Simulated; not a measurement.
# Na2I2F2, PBEsol: a self-consistent calculation at fixed positions

Program: an electronic-structure code (development build), plane waves with its own PAW datasets. The cell is a known structure type with other elements put in, at an estimated volume. It was generated, and needn't be a real material.

## Input

Lengths are in Å, energies in eV and positions fractional. Keys for the starting density, mixing and convergence are left out.

```yaml
crystal:
  lattice:
    - [4.400139, 0.0, 0.0]
    - [0.0, 4.400139, 0.0]
    - [0.0, 0.0, 7.527697]
  atoms:
    - { symbol: Na, position: [0.25, 0.25, 0.1704] }
    - { symbol: Na, position: [0.75, 0.75, 0.8296] }
    - { symbol: I, position: [0.25, 0.25, 0.6522] }
    - { symbol: I, position: [0.75, 0.75, 0.3478] }
    - { symbol: F, position: [0.75, 0.25, 0.0] }
    - { symbol: F, position: [0.25, 0.75, 0.0] }
kpoints:
  mp_grid: { grid: [4, 4, 3], shift: [0.0, 0.0, 0.0] }
magnetization:
  spin_polarized: false
scf:
  occupations: { method: fermi_dirac }
  lower_state_search: "off"
hamiltonian:
  pseudopotentials: { kind: paw }
  xc: pbesol
basis:
  ecutwfc: 420
```

## Result

- Free energy: -19419.2761 eV per cell, -3236.5460 eV per atom (its zero depends on the PAW datasets)
- Energy extrapolated to zero smearing: -19419.1408 eV per cell
- Valence electrons: 66
- k-points at the start of the run: 12
- Spin: not polarised

Electrons near each atom are the smooth valence density's integral over a sphere (radii in Å: Na 1.40, I 1.40, F 0.96). The spheres may overlap, only waves up to 11 Å⁻¹ are summed, and the values aren't ionic charges.

| Atom | Electrons |
|---|---|
| Na 1 | 8.18 |
| Na 2 | 8.18 |
| I 3 | 14.91 |
| I 4 | 14.91 |
| F 5 | 6.58 |
| F 6 | 6.58 |

Long-wave Fourier components of the smooth valence density, as its integral over the cell times exp(-iG·r), in electrons:

| h k l | d, Å | Re | Im |
|---|---|---|---|
| 0 0 1 | 7.528 | 4.01 | 0.00 |
| 0 1 1 | 3.799 | 6.89 | 0.00 |
| 0 1 -1 | 3.799 | -6.89 | 0.00 |
| 1 0 1 | 3.799 | 6.89 | 0.00 |
| 1 0 -1 | 3.799 | -6.89 | 0.00 |
| 0 0 2 | 3.764 | -3.35 | 0.00 |
| 1 1 0 | 3.111 | -22.9 | 0.00 |
| 1 -1 0 | 3.111 | 22.9 | 0.00 |
| 1 1 1 | 2.875 | 15.6 | 0.00 |
| 1 1 -1 | 2.875 | 15.6 | 0.00 |
| 1 -1 1 | 2.875 | -15.6 | 0.00 |
| 1 -1 -1 | 2.875 | -15.6 | 0.00 |
| 0 1 2 | 2.860 | -29.2 | 0.00 |
| 0 1 -2 | 2.860 | 29.2 | 0.00 |

This state isn't known to be the ground state.
